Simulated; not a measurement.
# Ga2O6, r2SCAN: a self-consistent calculation at fixed positions

Program: an electronic-structure code (development build), plane waves with its own PAW datasets. The cell is a known structure type with other elements put in, then strained and with its atoms displaced. It was generated, and needn't be a real material.

## Input

Lengths are in Å, energies in eV and positions fractional. Keys for the starting density, mixing and convergence are left out.

```yaml
crystal:
  lattice:
    - [4.770733, 0.156068, 0.015204]
    - [-2.250207, 3.889806, -0.014397]
    - [-2.327179, 1.237801, 4.196073]
  atoms:
    - { symbol: Ga, position: [0.000496, 0.938023, 0.96306] }
    - { symbol: Ga, position: [0.505656, 0.484868, 0.52953] }
    - { symbol: O, position: [0.169622, 0.64648, 0.259347] }
    - { symbol: O, position: [0.359668, 0.279788, 0.242988] }
    - { symbol: O, position: [0.743588, 0.90352, 0.255213] }
    - { symbol: O, position: [0.880158, 0.362591, 0.793] }
    - { symbol: O, position: [0.663558, 0.742634, 0.756545] }
    - { symbol: O, position: [0.325104, 0.22644, 0.779288] }
kpoints:
  mp_grid: { grid: [5, 5, 4], shift: [0.5, 0.0, 0.0] }
magnetization:
  spin_polarized: false
scf:
  occupations: { method: fermi_dirac }
  lower_state_search: "off"
hamiltonian:
  pseudopotentials: { kind: paw }
  xc: r2scan
basis:
  ecutwfc: 500
```

## Result

- Free energy: -10970.2826 eV per cell, -1371.2853 eV per atom (its zero depends on the PAW datasets)
- Energy extrapolated to zero smearing: -10970.0983 eV per cell
- Valence electrons: 62
- k-points at the start of the run: 51
- Spin: not polarised

Electrons near each atom are the smooth valence density's integral over a sphere (radii in Å: Ga 1.40, O 0.95). The spheres may overlap, only waves up to 11 Å⁻¹ are summed, and the values aren't ionic charges.

| Atom | Electrons |
|---|---|
| Ga 1 | 15.07 |
| Ga 2 | 16.21 |
| O 3 | 5.74 |
| O 4 | 5.49 |
| O 5 | 5.35 |
| O 6 | 5.50 |
| O 7 | 5.97 |
| O 8 | 5.85 |

Long-wave Fourier components of the smooth valence density, as its integral over the cell times exp(-iG·r), in electrons:

| h k l | d, Å | Re | Im |
|---|---|---|---|
| 0 0 1 | 4.206 | 2.16 | 4.12 |
| 1 0 0 | 3.996 | -2.23 | 0.29 |
| 0 1 0 | 3.783 | -3.31 | 1.08 |
| 1 -1 -1 | 3.776 | -4.27 | -8.57 |
| 1 0 -1 | 3.494 | 25.2 | -0.18 |
| 1 -1 0 | 3.369 | 23.3 | -2.44 |
| 0 1 1 | 3.349 | 21.4 | 0.01 |
| 1 0 1 | 2.529 | 11.0 | -0.16 |
| 0 1 -1 | 2.472 | 11.1 | 3.83 |
| 1 -1 -2 | 2.460 | 8.51 | -5.05 |
| 2 -1 -1 | 2.381 | 7.02 | -4.18 |
| 1 1 0 | 2.378 | 5.71 | 7.92 |
| 1 -2 -1 | 2.247 | 2.00 | -6.43 |
| 1 0 -2 | 2.160 | 1.73 | -6.59 |

This state isn't known to be the ground state.
